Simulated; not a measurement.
# Pd4Bi8, a composed functional: a self-consistent calculation at fixed positions

Program: an electronic-structure code (development build), plane waves with its own PAW datasets. The cell is a known structure type with other elements put in, at an estimated volume. It was generated, and needn't be a real material.

## Input

Lengths are in Å, energies in eV and positions fractional. Keys for the starting density, mixing and convergence are left out.

```yaml
crystal:
  lattice:
    - [6.599636, 0.0, 0.0]
    - [0.0, 6.599636, 0.0]
    - [0.0, 0.0, 6.599636]
  atoms:
    - { symbol: Pd, position: [0.0, 0.0, 0.0] }
    - { symbol: Pd, position: [0.5, 0.0, 0.5] }
    - { symbol: Pd, position: [0.5, 0.5, 0.0] }
    - { symbol: Pd, position: [0.0, 0.5, 0.5] }
    - { symbol: Bi, position: [0.38, 0.38, 0.38] }
    - { symbol: Bi, position: [0.12, 0.62, 0.88] }
    - { symbol: Bi, position: [0.88, 0.12, 0.62] }
    - { symbol: Bi, position: [0.62, 0.88, 0.12] }
    - { symbol: Bi, position: [0.62, 0.62, 0.62] }
    - { symbol: Bi, position: [0.88, 0.38, 0.12] }
    - { symbol: Bi, position: [0.12, 0.88, 0.38] }
    - { symbol: Bi, position: [0.38, 0.12, 0.88] }
kpoints:
  mp_grid: { grid: [3, 3, 3], shift: [0.0, 0.0, 0.0] }
magnetization:
  spin_polarized: false
scf:
  occupations: { method: fermi_dirac }
  lower_state_search: "off"
hamiltonian:
  pseudopotentials: { kind: paw }
  xc:
    exchange: { pbe: { weight: 1.0, kappa: 1.132, mu: 0.1066 } }
    correlation: pbe
basis:
  ecutwfc: 420
```

## Result

- Free energy: -125115.0890 eV per cell, -10426.2574 eV per atom (its zero depends on the PAW datasets)
- Energy extrapolated to zero smearing: -125114.9953 eV per cell
- Valence electrons: 192
- k-points at the start of the run: 4
- Spin: not polarised

Electrons near each atom are the smooth valence density's integral over a sphere (radii in Å: Pd 1.40, Bi 1.40). The spheres may overlap, only waves up to 11 Å⁻¹ are summed, and the values aren't ionic charges.

| Atom | Electrons |
|---|---|
| Pd 1 | 17.43 |
| Pd 2 | 17.43 |
| Pd 3 | 17.43 |
| Pd 4 | 17.43 |
| Bi 5 | 12.95 |
| Bi 6 | 12.95 |
| Bi 7 | 12.95 |
| Bi 8 | 12.95 |
| Bi 9 | 12.95 |
| Bi 10 | 12.95 |
| Bi 11 | 12.95 |
| Bi 12 | 12.95 |

Long-wave Fourier components of the smooth valence density, as the integral over the cell of the density times exp(-iG·r), in electrons:

| h k l | d, Å | Re | Im |
|---|---|---|---|
| 1 1 1 | 3.810 | 24.1 | 0.00 |
| 1 1 -1 | 3.810 | 24.1 | 0.00 |
| 1 -1 1 | 3.810 | 24.1 | 0.00 |
| 1 -1 -1 | 3.810 | 24.1 | 0.00 |
| 0 0 2 | 3.300 | 54.3 | 0.00 |
| 0 2 0 | 3.300 | 54.3 | 0.00 |
| 2 0 0 | 3.300 | 54.3 | 0.00 |
| 0 2 1 | 2.951 | 42.2 | 0.00 |
| 0 2 -1 | 2.951 | -42.2 | 0.00 |
| 1 0 2 | 2.951 | 42.2 | 0.00 |
| 1 0 -2 | 2.951 | -42.2 | 0.00 |
| 2 1 0 | 2.951 | 42.2 | 0.00 |
| 2 -1 0 | 2.951 | -42.2 | 0.00 |
| 1 1 2 | 2.694 | -27.6 | 0.00 |

This state isn't known to be the ground state.
